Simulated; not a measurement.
# Si2Sc, PBE: a self-consistent calculation at fixed positions

Program: an electronic-structure code (development build), plane waves with its own PAW datasets. The cell is a known structure type with other elements put in, at an estimated volume. It was generated, and needn't be a real material.

## Input

Lengths are in Å, energies in eV and positions fractional. Keys for the starting density, mixing and convergence are left out.

```yaml
crystal:
  lattice:
    - [3.620822, 0.0, 0.0]
    - [-1.810411, 3.135725, 0.0]
    - [0.0, 0.0, 3.823137]
  atoms:
    - { symbol: Si, position: [0.3333, 0.6667, 0.5] }
    - { symbol: Si, position: [0.6666, 0.3333, 0.5] }
    - { symbol: Sc, position: [0.0, 0.0, 0.0] }
kpoints:
  mp_grid: { grid: [6, 6, 5], shift: [0.0, 0.0, 0.5] }
magnetization:
  spin_polarized: false
scf:
  occupations: { method: fermi_dirac }
  lower_state_search: "off"
hamiltonian:
  pseudopotentials: { kind: paw }
  xc: pbe
basis:
  ecutwfc: 420
```

## Result

- Free energy: -3407.4910 eV per cell, -1135.8303 eV per atom (its zero depends on the PAW datasets)
- Energy extrapolated to zero smearing: -3407.4751 eV per cell
- Valence electrons: 19
- k-points at the start of the run: 39
- Spin: not polarised

Electrons near each atom are the smooth valence density's integral over a sphere (radii in Å: Si 1.40, Sc 1.40). The spheres may overlap, only waves up to 11 Å⁻¹ are summed, and the values aren't ionic charges.

| Atom | Electrons |
|---|---|
| Si 1 | 4.37 |
| Si 2 | 4.37 |
| Sc 3 | 9.80 |

Long-wave Fourier components of the smooth valence density, as its integral over the cell times exp(-iG·r), in electrons:

| h k l | d, Å | Re | Im |
|---|---|---|---|
| 0 0 1 | 3.823 | 3.84 | 0.00 |
| 0 1 0 | 3.136 | 5.32 | 0.00 |
| 1 0 0 | 3.136 | 5.32 | 0.00 |
| 1 -1 0 | 3.136 | 5.32 | 0.00 |
| 0 1 1 | 2.425 | 5.65 | 0.00 |
| 0 1 -1 | 2.425 | 5.65 | 0.00 |
| 1 0 1 | 2.425 | 5.65 | 0.00 |
| 1 0 -1 | 2.425 | 5.65 | 0.00 |
| 1 -1 1 | 2.425 | 5.65 | 0.00 |
| 1 -1 -1 | 2.425 | 5.65 | 0.00 |
| 0 0 2 | 1.912 | 3.82 | 0.00 |
| 1 1 0 | 1.810 | 3.25 | 0.00 |
| 1 -2 0 | 1.810 | 3.25 | 0.00 |
| 2 -1 0 | 1.810 | 3.25 | 0.00 |

This state isn't known to be the ground state.
